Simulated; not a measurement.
# Re4O8, PBE +U: a self-consistent calculation at fixed positions

Program: an electronic-structure code (development build), plane waves with its own PAW datasets. The cell is disordered. It was generated, and needn't be a real material.

## Input

Lengths are in Å, energies in eV and positions fractional. Keys for the starting density, mixing and convergence are left out.

```yaml
crystal:
  lattice:
    - [5.159521, -0.295152, -1.390469]
    - [0.229828, 5.074334, 0.05737]
    - [0.266251, -1.224481, 5.219378]
  atoms:
    - { symbol: Re, position: [0.293476, 0.558107, 0.817649], spin: 2.0 }
    - { symbol: Re, position: [0.714217, 0.728129, 0.261475], spin: 2.0 }
    - { symbol: Re, position: [0.007025, 0.255428, 0.293984], spin: -2.0 }
    - { symbol: Re, position: [0.013922, 0.035692, 0.751114], spin: -2.0 }
    - { symbol: O, position: [0.397991, 0.512473, 0.407672], spin: 0.0 }
    - { symbol: O, position: [0.397942, 0.263907, 0.120586], spin: 0.0 }
    - { symbol: O, position: [0.602596, 0.177769, 0.533493], spin: 0.0 }
    - { symbol: O, position: [0.152611, 0.699868, 0.268569], spin: 0.0 }
    - { symbol: O, position: [0.567452, 0.999969, 0.968285], spin: 0.0 }
    - { symbol: O, position: [0.908139, 0.471667, 0.940377], spin: 0.0 }
    - { symbol: O, position: [0.53178, 0.867597, 0.629397], spin: 0.0 }
    - { symbol: O, position: [0.349055, 0.976827, 0.249594], spin: 0.0 }
kpoints:
  mp_grid: { grid: [4, 4, 4], shift: [0.0, 0.0, 0.5] }
magnetization:
  spin_polarized: true
scf:
  occupations: { method: fermi_dirac }
  lower_state_search: "off"
hamiltonian:
  pseudopotentials: { kind: paw }
  xc: pbe
  hubbard:
    projectors: all-electron-ortho-atomic
    sites: [{ species: Re, l: d, u: 1.79, j: 0.72 }]
basis:
  ecutwfc: 420
```

## Result

- Free energy: -47969.7435 eV per cell, -3997.4786 eV per atom (its zero depends on the PAW datasets)
- Energy extrapolated to zero smearing: -47969.6031 eV per cell
- Valence electrons: 108
- k-points at the start of the run: 32
- Spin: collinear
- Total spin moment of the cell: about -0.8 μB

Electrons near each atom are the smooth valence density's integral over a sphere (radii in Å: Re 1.40, O 0.95). The spheres may overlap, only waves up to 11 Å⁻¹ are summed, and the values aren't ionic charges. The spin moments are the program's own, from other spheres that don't overlap.

| Atom | Electrons | Spin moment, μB |
|---|---|---|
| Re 1 | 13.12 | 1.44 |
| Re 2 | 13.21 | 0.79 |
| Re 3 | 13.19 | -1.31 |
| Re 4 | 13.15 | -1.39 |
| O 5 | 5.48 | -0.01 |
| O 6 | 5.46 | -0.05 |
| O 7 | 5.35 | 0.12 |
| O 8 | 5.45 | 0.01 |
| O 9 | 5.42 | -0.07 |
| O 10 | 5.48 | 0.00 |
| O 11 | 5.42 | -0.07 |
| O 12 | 5.46 | -0.01 |

Long-wave Fourier components of the smooth valence density, as the integral over the cell of the density times exp(-iG·r), in electrons:

| h k l | d, Å | Re | Im |
|---|---|---|---|
| 1 0 0 | 5.243 | -0.41 | -7.08 |
| 0 0 1 | 5.137 | 0.92 | -9.66 |
| 0 1 0 | 4.953 | 2.28 | 0.56 |
| 1 0 -1 | 4.102 | -2.42 | -4.42 |
| 0 1 -1 | 4.041 | -3.95 | -4.48 |
| 1 -1 0 | 3.710 | 1.86 | 18.3 |
| 1 1 0 | 3.500 | -3.32 | -1.47 |
| 1 1 -1 | 3.386 | 2.59 | -14.6 |
| 1 0 1 | 3.350 | 6.71 | -1.22 |
| 0 1 1 | 3.226 | -3.16 | 3.96 |
| 1 -1 1 | 3.043 | -10.3 | -6.07 |
| 1 -1 -1 | 2.973 | 3.54 | -1.69 |
| 2 0 0 | 2.622 | 10.1 | 1.55 |
| 0 0 2 | 2.568 | -19.6 | 8.89 |

This state isn't known to be the ground state.
